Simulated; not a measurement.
# N2RuSr, r2SCAN: a self-consistent calculation at fixed positions

Program: an electronic-structure code (development build), plane waves with its own PAW datasets. The cell is a known structure type with other elements put in, then strained and with its atoms displaced. It was generated, and needn't be a real material.

## Input

Lengths are in Å, energies in eV and positions fractional. Keys for the starting density, mixing and convergence are left out.

```yaml
crystal:
  lattice:
    - [1.605982, 2.824523, -0.046175]
    - [-1.698787, 2.878104, -0.00433]
    - [-1.737012, 0.929032, 5.608107]
  atoms:
    - { symbol: "N", position: [0.242015, 0.486256, 0.723107] }
    - { symbol: "N", position: [0.735444, 0.504277, 0.30012] }
    - { symbol: Ru, position: [0.500582, 0.00411, 0.486135] }
    - { symbol: Sr, position: [0.01796, 0.981912, 0.002657] }
kpoints:
  mp_grid: { grid: [6, 7, 3], shift: [0.0, 0.0, 0.0] }
magnetization:
  spin_polarized: false
scf:
  occupations: { method: fermi_dirac }
  lower_state_search: "off"
hamiltonian:
  pseudopotentials: { kind: paw }
  xc: r2scan
basis:
  ecutwfc: 500
```

## Result

- Free energy: -10215.4718 eV per cell, -2553.8680 eV per atom (its zero depends on the PAW datasets)
- Energy extrapolated to zero smearing: -10215.4174 eV per cell
- Valence electrons: 36
- k-points at the start of the run: 64
- Spin: not polarised

Electrons near each atom are the smooth valence density's integral over a sphere (radii in Å: N 1.02, Ru 1.40, Sr 1.40). The spheres may overlap, only waves up to 11 Å⁻¹ are summed, and the values aren't ionic charges.

| Atom | Electrons |
|---|---|
| N 1 | 4.73 |
| N 2 | 4.82 |
| Ru 3 | 15.00 |
| Sr 4 | 8.36 |

Long-wave Fourier components of the smooth valence density, as its integral over the cell times exp(-iG·r), in electrons:

| h k l | d, Å | Re | Im |
|---|---|---|---|
| 0 0 1 | 5.594 | -8.00 | -1.13 |
| 0 1 1 | 2.863 | -2.79 | -0.23 |
| 1 1 0 | 2.818 | -4.93 | 0.27 |
| 0 0 2 | 2.797 | 7.29 | 2.24 |
| 1 0 0 | 2.765 | -4.82 | -0.47 |
| 0 1 0 | 2.729 | 6.57 | 0.03 |
| 1 0 -1 | 2.696 | 6.70 | -2.07 |
| 1 1 1 | 2.684 | 6.66 | 0.29 |
| 0 1 2 | 2.400 | 15.5 | 0.83 |
| 1 1 -1 | 2.377 | 15.9 | 0.11 |
| 1 0 1 | 2.307 | 15.3 | 0.17 |
| 1 0 -2 | 2.191 | -1.56 | 1.46 |
| 0 1 -1 | 2.180 | -3.03 | 1.20 |
| 1 1 2 | 2.153 | -1.49 | -1.13 |

This state isn't known to be the ground state.
